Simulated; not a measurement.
# YP, a composed functional: a self-consistent calculation at fixed positions

Program: an electronic-structure code (development build), plane waves with its own PAW datasets. The cell is a known structure type with other elements put in, at an estimated volume. It was generated, and needn't be a real material.

## Input

Lengths are in Å, energies in eV and positions fractional. Keys for the starting density, mixing and convergence are left out.

```yaml
crystal:
  lattice:
    - [0.0, 2.858076, 2.858076]
    - [2.858076, 0.0, 2.858076]
    - [2.858076, 2.858076, 0.0]
  atoms:
    - { symbol: "Y", position: [0.0, 0.0, 0.0] }
    - { symbol: P, position: [0.5, 0.5, 0.5] }
kpoints:
  mp_grid: { grid: [5, 5, 5], shift: [0.0, 0.0, 0.0] }
magnetization:
  spin_polarized: false
scf:
  occupations: { method: fermi_dirac }
  lower_state_search: "off"
hamiltonian:
  pseudopotentials: { kind: paw }
  xc: { exchange: { rpbe: 0.18, rpw86: 0.82 }, correlation: lyp }
basis:
  ecutwfc: 420
```

## Result

- Free energy: -4651.4894 eV per cell, -2325.7447 eV per atom (its zero depends on the PAW datasets)
- Energy extrapolated to zero smearing: -4651.4849 eV per cell
- Valence electrons: 16
- k-points at the start of the run: 10
- Spin: not polarised

Electrons near each atom are the smooth valence density's integral over a sphere (radii in Å: Y 1.40, P 1.39). The spheres may overlap, only waves up to 11 Å⁻¹ are summed, and the values aren't ionic charges.

| Atom | Electrons |
|---|---|
| Y 1 | 8.85 |
| P 2 | 4.70 |

Long-wave Fourier components of the smooth valence density, as the integral over the cell of the density times exp(-iG·r), in electrons:

| h k l | d, Å | Re | Im |
|---|---|---|---|
| 0 0 1 | 3.300 | 3.49 | 0.00 |
| 0 1 0 | 3.300 | 3.49 | 0.00 |
| 1 0 0 | 3.300 | 3.49 | 0.00 |
| 1 1 1 | 3.300 | 3.49 | 0.00 |
| 0 1 1 | 2.858 | 6.67 | 0.00 |
| 1 0 1 | 2.858 | 6.67 | 0.00 |
| 1 1 0 | 2.858 | 6.67 | 0.00 |
| 0 1 -1 | 2.021 | 3.23 | 0.00 |
| 1 0 -1 | 2.021 | 3.23 | 0.00 |
| 1 1 2 | 2.021 | 3.23 | 0.00 |
| 1 2 1 | 2.021 | 3.23 | 0.00 |
| 1 -1 0 | 2.021 | 3.23 | 0.00 |
| 2 1 1 | 2.021 | 3.23 | 0.00 |
| 0 1 2 | 1.724 | 2.09 | 0.00 |

This state isn't known to be the ground state.
